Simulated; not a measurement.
# Sc2Si2Sm2, PBE: a self-consistent calculation at fixed positions

Program: an electronic-structure code (development build), plane waves with its own PAW datasets. The cell is strained, with displaced atoms. It was generated, and needn't be a real material.

## Input

Lengths are in Å, energies in eV and positions fractional. Keys for the starting density, mixing and convergence are left out.

```yaml
crystal:
  lattice:
    - [-0.11628, 4.221795, -0.034659]
    - [4.246167, -0.11628, 0.035158]
    - [2.00066, 2.116129, -7.676578]
  atoms:
    - { symbol: Sc, position: [0.501264, 0.961016, 0.002149] }
    - { symbol: Sc, position: [0.039669, 0.500654, 0.024993] }
    - { symbol: Si, position: [0.15682, 0.159149, 0.763974] }
    - { symbol: Si, position: [0.946312, 0.944167, 0.219998] }
    - { symbol: Sm, position: [0.340901, 0.307605, 0.335361], spin: 5.0 }
    - { symbol: Sm, position: [0.692534, 0.691462, 0.661343], spin: 5.0 }
kpoints:
  mp_grid: { grid: [5, 5, 3], shift: [0.5, 0.0, 0.0] }
magnetization:
  spin_polarized: true
scf:
  occupations: { method: gaussian, width: 0.0259 }
hamiltonian:
  pseudopotentials: { kind: paw }
  xc: pbe
basis:
  ecutwfc: 420
```

## Result

- Free energy: -22034.1118 eV per cell, -3672.3520 eV per atom (its zero depends on the PAW datasets)
- Energy extrapolated to zero smearing: -22034.1077 eV per cell
- Valence electrons: 62
- k-points at the start of the run: 38
- Spin: collinear
- Total spin moment of the cell: about 12.2 μB

Electrons near each atom are the smooth valence density's integral over a sphere (radii in Å: Sc 1.40, Si 1.40, Sm 1.40). The spheres may overlap, only waves up to 11 Å⁻¹ are summed, and the values aren't ionic charges. The spin moments are the program's own, from other spheres that don't overlap.

| Atom | Electrons | Spin moment, μB |
|---|---|---|
| Sc 1 | 9.78 | 0.11 |
| Sc 2 | 9.82 | 0.11 |
| Si 3 | 3.34 | -0.08 |
| Si 4 | 3.59 | -0.05 |
| Sm 5 | 13.83 | 5.52 |
| Sm 6 | 13.75 | 5.57 |

Long-wave Fourier components of the smooth valence density, as its integral over the cell times exp(-iG·r), in electrons:

| h k l | d, Å | Re | Im |
|---|---|---|---|
| 0 0 1 | 7.675 | 5.87 | -1.79 |
| 0 1 0 | 4.105 | -5.03 | 0.75 |
| 1 0 1 | 4.082 | -9.47 | -2.72 |
| 0 1 1 | 4.071 | -10.8 | 2.01 |
| 1 0 0 | 4.050 | -7.01 | -1.97 |
| 0 0 2 | 3.838 | 1.16 | -3.21 |
| 0 1 -1 | 3.291 | 17.1 | 1.11 |
| 1 0 2 | 3.280 | 16.1 | -4.61 |
| 0 1 2 | 3.240 | 17.1 | 4.35 |
| 1 0 -1 | 3.229 | 17.2 | -2.26 |
| 1 -1 0 | 3.075 | 7.65 | 1.23 |
| 1 1 1 | 2.912 | 6.55 | -1.65 |
| 1 -1 1 | 2.878 | -21.3 | 4.92 |
| 1 -1 -1 | 2.832 | -18.6 | 2.78 |

This state isn't known to be the ground state. An open f shell has many self-consistent states, and a run often ends in a higher one.
